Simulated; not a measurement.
# Pd6Pb2, r2SCAN: a self-consistent calculation at fixed positions

Program: an electronic-structure code (development build), plane waves with its own PAW datasets. The cell is a crystal's, with a point defect. It was generated, and needn't be a real material.

## Input

Lengths are in Å, energies in eV and positions fractional. Keys for the starting density, mixing and convergence are left out.

```yaml
crystal:
  lattice:
    - [8.082521, -0.311331, -0.097308]
    - [-0.155665, 4.042416, 0.039784]
    - [-0.048654, 0.039784, 4.075766]
  atoms:
    - { symbol: Pd, position: [0.994534, 0.062425, 0.998241] }
    - { symbol: Pb, position: [0.507643, 0.956491, 0.999876] }
    - { symbol: Pd, position: [0.983314, 0.479625, 0.499249] }
    - { symbol: Pd, position: [0.509409, 0.525934, 0.495233] }
    - { symbol: Pd, position: [0.267994, 0.967244, 0.453241] }
    - { symbol: Pd, position: [0.714407, 0.949119, 0.537193] }
    - { symbol: Pb, position: [0.257377, 0.520199, 0.979185] }
    - { symbol: Pd, position: [0.741479, 0.513683, 0.050337] }
kpoints:
  mp_grid: { grid: [3, 5, 5], shift: [0.5, 0.5, 0.5] }
magnetization:
  spin_polarized: false
scf:
  occupations: { method: fermi_dirac }
  lower_state_search: "off"
hamiltonian:
  pseudopotentials: { kind: paw }
  xc: r2scan
basis:
  ecutwfc: 500
```

## Result

- Free energy: -65754.4246 eV per cell, -8219.3031 eV per atom (its zero depends on the PAW datasets)
- Energy extrapolated to zero smearing: -65754.3550 eV per cell
- Valence electrons: 136
- k-points at the start of the run: 38
- Spin: not polarised

Electrons near each atom are the smooth valence density's integral over a sphere (radii in Å: Pd 1.40, Pb 1.40). The spheres may overlap, only waves up to 11 Å⁻¹ are summed, and the values aren't ionic charges.

| Atom | Electrons |
|---|---|
| Pd 1 | 17.27 |
| Pb 2 | 12.46 |
| Pd 3 | 17.25 |
| Pd 4 | 17.73 |
| Pd 5 | 17.45 |
| Pd 6 | 17.60 |
| Pb 7 | 12.30 |
| Pd 8 | 17.42 |

Long-wave Fourier components of the smooth valence density, as the integral over the cell of the density times exp(-iG·r), in electrons:

| h k l | d, Å | Re | Im |
|---|---|---|---|
| 1 0 0 | 8.063 | -2.88 | 7.91 |
| 0 0 1 | 4.074 | -8.73 | -4.28 |
| 0 1 0 | 4.033 | -2.00 | 7.42 |
| 2 0 0 | 4.032 | 1.41 | -2.26 |
| 1 -1 0 | 3.723 | 1.81 | 6.47 |
| 1 0 -1 | 3.670 | 9.25 | 2.15 |
| 1 0 1 | 3.603 | 6.12 | 2.97 |
| 1 1 0 | 3.501 | -0.63 | -18.7 |
| 2 -1 0 | 2.967 | -9.04 | 6.89 |
| 2 0 -1 | 2.899 | -2.58 | -2.31 |
| 0 1 1 | 2.893 | 1.05 | -4.33 |
| 0 1 -1 | 2.841 | 0.78 | -8.93 |
| 2 0 1 | 2.833 | 0.19 | 3.95 |
| 1 -1 -1 | 2.787 | 16.6 | 0.62 |

This state isn't known to be the ground state.
